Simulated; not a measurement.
# Sr4, PBE: a self-consistent calculation at fixed positions

Program: an electronic-structure code (development build), plane waves with its own PAW datasets. The cell is strained, with displaced atoms. It was generated, and needn't be a real material.

## Input

Lengths are in Å, energies in eV and positions fractional. Keys for the starting density, mixing and convergence are left out.

```yaml
crystal:
  lattice:
    - [6.363648, 3.698322, 0.036895]
    - [-2.129889, 3.713344, 0.042631]
    - [4.242045, 0.070847, 7.006234]
  atoms:
    - { symbol: Sr, position: [0.06648, 0.622599, 0.233962] }
    - { symbol: Sr, position: [0.533459, 0.110125, 0.243911] }
    - { symbol: Sr, position: [0.453615, 0.86264, 0.756477] }
    - { symbol: Sr, position: [0.990549, 0.361329, 0.727911] }
kpoints:
  mp_grid: { grid: [3, 5, 3], shift: [0.5, 0.0, 0.5] }
magnetization:
  spin_polarized: false
scf:
  occupations: { method: fermi_dirac, width: 0.1275 }
  lower_state_search: "off"
hamiltonian:
  pseudopotentials: { kind: paw }
  xc: pbe
basis:
  ecutwfc: 420
```

## Result

- Free energy: -14176.9271 eV per cell, -3544.2318 eV per atom (its zero depends on the PAW datasets)
- Energy extrapolated to zero smearing: -14176.7788 eV per cell
- Valence electrons: 40
- k-points at the start of the run: 23
- Spin: not polarised

Electrons near each atom are the smooth valence density's integral over a sphere (radii in Å: Sr 1.40). The spheres may overlap, only waves up to 11 Å⁻¹ are summed, and the values aren't ionic charges.

| Atom | Electrons |
|---|---|
| Sr 1 | 7.96 |
| Sr 2 | 7.96 |
| Sr 3 | 7.96 |
| Sr 4 | 7.96 |

Long-wave Fourier components of the smooth valence density, as its integral over the cell times exp(-iG·r), in electrons:

| h k l | d, Å | Re | Im |
|---|---|---|---|
| 0 0 1 | 7.008 | 0.35 | -0.04 |
| 1 0 1 | 6.543 | -0.73 | 0.38 |
| 1 0 0 | 6.490 | -0.19 | -3.47 |
| 0 1 0 | 4.117 | 0.36 | 0.31 |
| 0 1 -1 | 4.071 | 0.12 | 1.38 |
| 1 0 2 | 3.962 | 0.28 | -0.24 |
| 1 0 -1 | 3.927 | -0.91 | -0.88 |
| 1 1 0 | 3.709 | -11.1 | -0.03 |
| 1 -1 1 | 3.691 | -11.9 | 0.92 |
| 2 0 1 | 3.680 | -10.1 | 0.86 |
| 0 0 2 | 3.504 | -21.0 | -2.50 |
| 1 1 1 | 3.309 | 17.4 | 0.98 |
| 1 -1 0 | 3.282 | -16.9 | 2.31 |
| 2 0 2 | 3.272 | -17.8 | 0.32 |

This state isn't known to be the ground state.
